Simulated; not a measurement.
# Re2Ga2Si2, r2SCAN: a self-consistent calculation at fixed positions

Program: an electronic-structure code (development build), plane waves with its own PAW datasets. The cell is strained, with displaced atoms. It was generated, and needn't be a real material.

## Input

Lengths are in Å, energies in eV and positions fractional. Keys for the starting density, mixing and convergence are left out.

```yaml
crystal:
  lattice:
    - [3.091119, -0.012948, -0.00406]
    - [-0.012948, 3.112738, -0.003269]
    - [-0.010237, -0.008243, 7.845898]
  atoms:
    - { symbol: Re, position: [0.722555, 0.773095, 0.735113] }
    - { symbol: Re, position: [0.27402, 0.258177, 0.276638] }
    - { symbol: Ga, position: [0.246952, 0.25851, 0.921094] }
    - { symbol: Ga, position: [0.785915, 0.731755, 0.0711] }
    - { symbol: Si, position: [0.724511, 0.76237, 0.41226] }
    - { symbol: Si, position: [0.331122, 0.211587, 0.579224] }
kpoints:
  mp_grid: { grid: [6, 6, 3], shift: [0.5, 0.0, 0.5] }
magnetization:
  spin_polarized: false
scf:
  occupations: { method: fermi_dirac, width: 0.0483 }
  lower_state_search: "off"
hamiltonian:
  pseudopotentials: { kind: paw }
  xc: r2scan
basis:
  ecutwfc: 500
```

## Result

- Free energy: -30620.5743 eV per cell, -5103.4291 eV per atom (its zero depends on the PAW datasets)
- Energy extrapolated to zero smearing: -30620.5742 eV per cell
- Valence electrons: 64
- k-points at the start of the run: 54
- Spin: not polarised

Electrons near each atom are the smooth valence density's integral over a sphere (radii in Å: Re 1.40, Ga 1.40, Si 1.40). The spheres may overlap, only waves up to 11 Å⁻¹ are summed, and the values aren't ionic charges.

| Atom | Electrons |
|---|---|
| Re 1 | 14.21 |
| Re 2 | 14.19 |
| Ga 3 | 12.77 |
| Ga 4 | 12.67 |
| Si 5 | 4.46 |
| Si 6 | 4.51 |

Long-wave Fourier components of the smooth valence density, as its integral over the cell times exp(-iG·r), in electrons:

| h k l | d, Å | Re | Im |
|---|---|---|---|
| 0 0 1 | 7.846 | 12.3 | 0.52 |
| 0 0 2 | 3.923 | -6.12 | 2.22 |
| 0 1 0 | 3.113 | -0.32 | -0.10 |
| 1 0 0 | 3.091 | -1.42 | -0.13 |
| 0 1 -1 | 2.895 | 5.06 | -1.13 |
| 0 1 1 | 2.891 | -8.41 | 2.63 |
| 1 0 -1 | 2.878 | 9.56 | 1.63 |
| 1 0 1 | 2.873 | -3.77 | -0.64 |
| 0 0 3 | 2.615 | 8.08 | -0.43 |
| 0 1 -2 | 2.441 | -16.8 | 0.39 |
| 0 1 2 | 2.436 | 14.1 | 0.37 |
| 1 0 -2 | 2.431 | -12.3 | 1.51 |
| 1 0 2 | 2.425 | 18.3 | -0.97 |
| 1 -1 0 | 2.203 | 25.4 | -0.89 |

This state isn't known to be the ground state.
